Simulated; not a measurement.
# Bi2Mo2O8, revPBE: a self-consistent calculation at fixed positions

Program: an electronic-structure code (development build), plane waves with its own PAW datasets. The cell is a slab in vacuum. It was generated, and needn't be a real material.

## Input

Lengths are in Å, energies in eV and positions fractional. Keys for the starting density, mixing and convergence are left out.

```yaml
crystal:
  lattice:
    - [6.802693, 0.0, 0.0]
    - [-1.169851, 9.875024, 0.0]
    - [0.0, 0.0, 10.557051]
  atoms:
    - { symbol: Bi, position: [0.940237, 0.739563, 0.190152] }
    - { symbol: Bi, position: [0.401301, 0.680713, 0.023015] }
    - { symbol: Mo, position: [0.2616, 0.031315, 0.083169] }
    - { symbol: Mo, position: [0.088084, 0.392087, 0.134118] }
    - { symbol: O, position: [0.496465, 0.11835, 0.091589] }
    - { symbol: O, position: [0.229068, 0.856188, 0.106319] }
    - { symbol: O, position: [0.838524, 0.304763, 0.124652] }
    - { symbol: O, position: [0.110027, 0.564786, 0.110048] }
    - { symbol: O, position: [0.813826, 0.94305, 0.066479] }
    - { symbol: O, position: [0.21868, 0.326495, 0.021659] }
    - { symbol: O, position: [0.530748, 0.481088, 0.149765] }
    - { symbol: O, position: [0.124339, 0.092504, 0.196173] }
kpoints:
  mp_grid: { grid: [3, 2, 1], shift: [0.5, 0.0, 0.0] }
magnetization:
  spin_polarized: false
scf:
  occupations: { method: cold, width: 0.0462 }
  lower_state_search: "off"
hamiltonian:
  pseudopotentials: { kind: paw }
  xc: revpbe
basis:
  ecutwfc: 420
```

## Result

- Free energy: -39273.5779 eV per cell, -3272.7982 eV per atom (its zero depends on the PAW datasets)
- Energy extrapolated to zero smearing: -39273.5779 eV per cell
- Valence electrons: 106
- k-points at the start of the run: 4
- Spin: not polarised

Electrons near each atom are the smooth valence density's integral over a sphere (radii in Å: Bi 1.40, Mo 1.40, O 0.95). The spheres may overlap, only waves up to 11 Å⁻¹ are summed, and the values aren't ionic charges.

| Atom | Electrons |
|---|---|
| Bi 1 | 12.54 |
| Bi 2 | 12.54 |
| Mo 3 | 14.32 |
| Mo 4 | 14.18 |
| O 5 | 5.63 |
| O 6 | 5.80 |
| O 7 | 5.53 |
| O 8 | 5.83 |
| O 9 | 5.26 |
| O 10 | 5.75 |
| O 11 | 5.26 |
| O 12 | 5.73 |

Long-wave Fourier components of the smooth valence density, as its integral over the cell times exp(-iG·r), in electrons:

| h k l | d, Å | Re | Im |
|---|---|---|---|
| 0 0 1 | 10.557 | 74.1 | -59.7 |
| 0 1 0 | 9.875 | -1.60 | 5.71 |
| 0 1 1 | 7.212 | 1.42 | 3.84 |
| 0 1 -1 | 7.212 | -1.98 | 1.57 |
| 1 0 0 | 6.755 | 14.8 | -28.2 |
| 1 -1 0 | 5.909 | -0.44 | -0.53 |
| 1 0 1 | 5.690 | -8.14 | -41.7 |
| 1 0 -1 | 5.690 | 13.3 | -5.83 |
| 1 1 0 | 5.293 | -5.09 | -4.13 |
| 0 0 2 | 5.279 | 14.6 | -67.6 |
| 1 -1 1 | 5.156 | -13.0 | 5.39 |
| 1 -1 -1 | 5.156 | 5.83 | 7.02 |
| 0 2 0 | 4.938 | 0.95 | 0.01 |
| 1 1 1 | 4.732 | -2.28 | 0.50 |

This state isn't known to be the ground state.
